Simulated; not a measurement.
# Sr2Mo2O8, r2SCAN: a self-consistent calculation at fixed positions

Program: an electronic-structure code (development build), plane waves with its own PAW datasets. The cell is a known structure type with other elements put in, at an estimated volume. It was generated, and needn't be a real material.

## Input

Lengths are in Å, energies in eV and positions fractional. Keys for the starting density, mixing and convergence are left out.

```yaml
crystal:
  lattice:
    - [-3.64144, 3.64144, 3.191239]
    - [3.64144, -3.64144, 3.191239]
    - [3.64144, 3.64144, -3.191239]
  atoms:
    - { symbol: Sr, position: [0.0, 0.0, 0.0] }
    - { symbol: Sr, position: [0.75, 0.25, 0.5] }
    - { symbol: Mo, position: [0.5, 0.5, 0.0] }
    - { symbol: Mo, position: [0.25, 0.75, 0.5] }
    - { symbol: O, position: [0.514, 0.332, 0.182] }
    - { symbol: O, position: [0.082, 0.4, 0.318] }
    - { symbol: O, position: [0.15, 0.332, 0.818] }
    - { symbol: O, position: [0.082, 0.764, 0.682] }
    - { symbol: O, position: [0.236, 0.918, 0.318] }
    - { symbol: O, position: [0.668, 0.486, 0.818] }
    - { symbol: O, position: [0.6, 0.918, 0.682] }
    - { symbol: O, position: [0.668, 0.85, 0.182] }
kpoints:
  mp_grid: { grid: [4, 4, 4], shift: [0.5, 0.5, 0.5] }
magnetization:
  spin_polarized: false
scf:
  occupations: { method: fermi_dirac }
  lower_state_search: "off"
hamiltonian:
  pseudopotentials: { kind: paw }
  xc: r2scan
basis:
  ecutwfc: 500
```

## Result

- Free energy: -21604.1331 eV per cell, -1800.3444 eV per atom (its zero depends on the PAW datasets)
- Energy extrapolated to zero smearing: -21604.1331 eV per cell
- Valence electrons: 96
- k-points at the start of the run: 11
- Spin: not polarised

Electrons near each atom are the smooth valence density's integral over a sphere (radii in Å: Sr 1.40, Mo 1.40, O 0.95). The spheres may overlap, only waves up to 11 Å⁻¹ are summed, and the values aren't ionic charges.

| Atom | Electrons |
|---|---|
| Sr 1 | 8.26 |
| Sr 2 | 8.26 |
| Mo 3 | 15.31 |
| Mo 4 | 15.31 |
| O 5 | 5.88 |
| O 6 | 5.88 |
| O 7 | 5.88 |
| O 8 | 5.88 |
| O 9 | 5.88 |
| O 10 | 5.88 |
| O 11 | 5.88 |
| O 12 | 5.88 |

Long-wave Fourier components of the smooth valence density, as its integral over the cell times exp(-iG·r), in electrons:

| h k l | d, Å | Re | Im |
|---|---|---|---|
| 0 1 0 | 4.800 | -5.46 | 5.46 |
| 0 1 -1 | 4.800 | -5.46 | -5.46 |
| 1 0 0 | 4.800 | -5.46 | -5.46 |
| 1 0 -1 | 4.800 | -5.46 | 5.46 |
| 1 -1 1 | 3.641 | 36.0 | 0.00 |
| 1 -1 -1 | 3.641 | 36.0 | 0.00 |
| 0 1 1 | 2.901 | -9.99 | -9.99 |
| 0 1 -2 | 2.901 | -9.99 | 9.99 |
| 1 0 1 | 2.901 | -9.99 | 9.99 |
| 1 0 -2 | 2.901 | -9.99 | -9.99 |
| 1 -2 0 | 2.901 | -9.99 | 9.99 |
| 1 -2 1 | 2.901 | -9.99 | -9.99 |
| 2 -1 0 | 2.901 | -9.99 | 9.99 |
| 2 -1 -1 | 2.901 | -9.99 | -9.99 |

This state isn't known to be the ground state.
